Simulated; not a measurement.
# Ni4B4Ga2, PBE: a self-consistent calculation at fixed positions

Program: an electronic-structure code (development build), plane waves with its own PAW datasets. The cell is a known structure type with other elements put in, then strained and with its atoms displaced. It was generated, and needn't be a real material.

## Input

Lengths are in Å, energies in eV and positions fractional. Keys for the starting density, mixing and convergence are left out.

```yaml
crystal:
  lattice:
    - [2.706139, 2.216903, -0.039531]
    - [2.697476, -2.206378, -0.04919]
    - [0.154648, -0.020455, -9.426308]
  atoms:
    - { symbol: Ni, position: [0.204298, 0.197189, 0.998809] }
    - { symbol: Ni, position: [0.779328, 0.793583, 0.506382] }
    - { symbol: Ni, position: [0.795632, 0.772475, 0.00403] }
    - { symbol: Ni, position: [0.206484, 0.201016, 0.505455] }
    - { symbol: B, position: [0.30609, 0.701675, 0.428934] }
    - { symbol: B, position: [0.690331, 0.314913, 0.934886] }
    - { symbol: B, position: [0.680692, 0.298866, 0.56517] }
    - { symbol: B, position: [0.303374, 0.691871, 0.062151] }
    - { symbol: Ga, position: [0.209085, 0.810545, 0.742014] }
    - { symbol: Ga, position: [0.799416, 0.207183, 0.253575] }
kpoints:
  mp_grid: { grid: [5, 5, 2], shift: [0.0, 0.0, 0.5] }
magnetization:
  spin_polarized: false
scf:
  occupations: { method: fermi_dirac }
  lower_state_search: "off"
hamiltonian:
  pseudopotentials: { kind: paw }
  xc: pbe
basis:
  ecutwfc: 420
```

## Result

- Free energy: -31543.6688 eV per cell, -3154.3669 eV per atom (its zero depends on the PAW datasets)
- Energy extrapolated to zero smearing: -31543.6099 eV per cell
- Valence electrons: 110
- k-points at the start of the run: 25
- Spin: not polarised

Electrons near each atom are the smooth valence density's integral over a sphere (radii in Å: Ni 1.38, B 1.15, Ga 1.40). The spheres may overlap, only waves up to 11 Å⁻¹ are summed, and the values aren't ionic charges.

| Atom | Electrons |
|---|---|
| Ni 1 | 19.10 |
| Ni 2 | 19.10 |
| Ni 3 | 19.12 |
| Ni 4 | 19.11 |
| B 5 | 3.20 |
| B 6 | 3.34 |
| B 7 | 3.48 |
| B 8 | 3.51 |
| Ga 9 | 11.78 |
| Ga 10 | 11.75 |

Long-wave Fourier components of the smooth valence density, as its integral over the cell times exp(-iG·r), in electrons:

| h k l | d, Å | Re | Im |
|---|---|---|---|
| 0 0 1 | 9.422 | -0.82 | 0.93 |
| 0 0 2 | 4.711 | 47.7 | -3.38 |
| 1 0 0 | 3.429 | 17.7 | 0.08 |
| 0 1 0 | 3.416 | 18.9 | 0.47 |
| 1 0 1 | 3.240 | 17.6 | -0.43 |
| 0 1 1 | 3.236 | -17.1 | 1.58 |
| 1 0 -1 | 3.204 | -14.6 | 0.32 |
| 0 1 -1 | 3.186 | 13.1 | -0.91 |
| 0 0 3 | 3.141 | 2.38 | 2.43 |
| 0 1 2 | 2.798 | 9.06 | 0.14 |
| 1 0 2 | 2.796 | 7.14 | -0.34 |
| 1 0 -2 | 2.750 | 7.42 | 0.99 |
| 0 1 -2 | 2.734 | 4.94 | 1.86 |
| 1 1 0 | 2.701 | -23.1 | -4.85 |

This state isn't known to be the ground state.
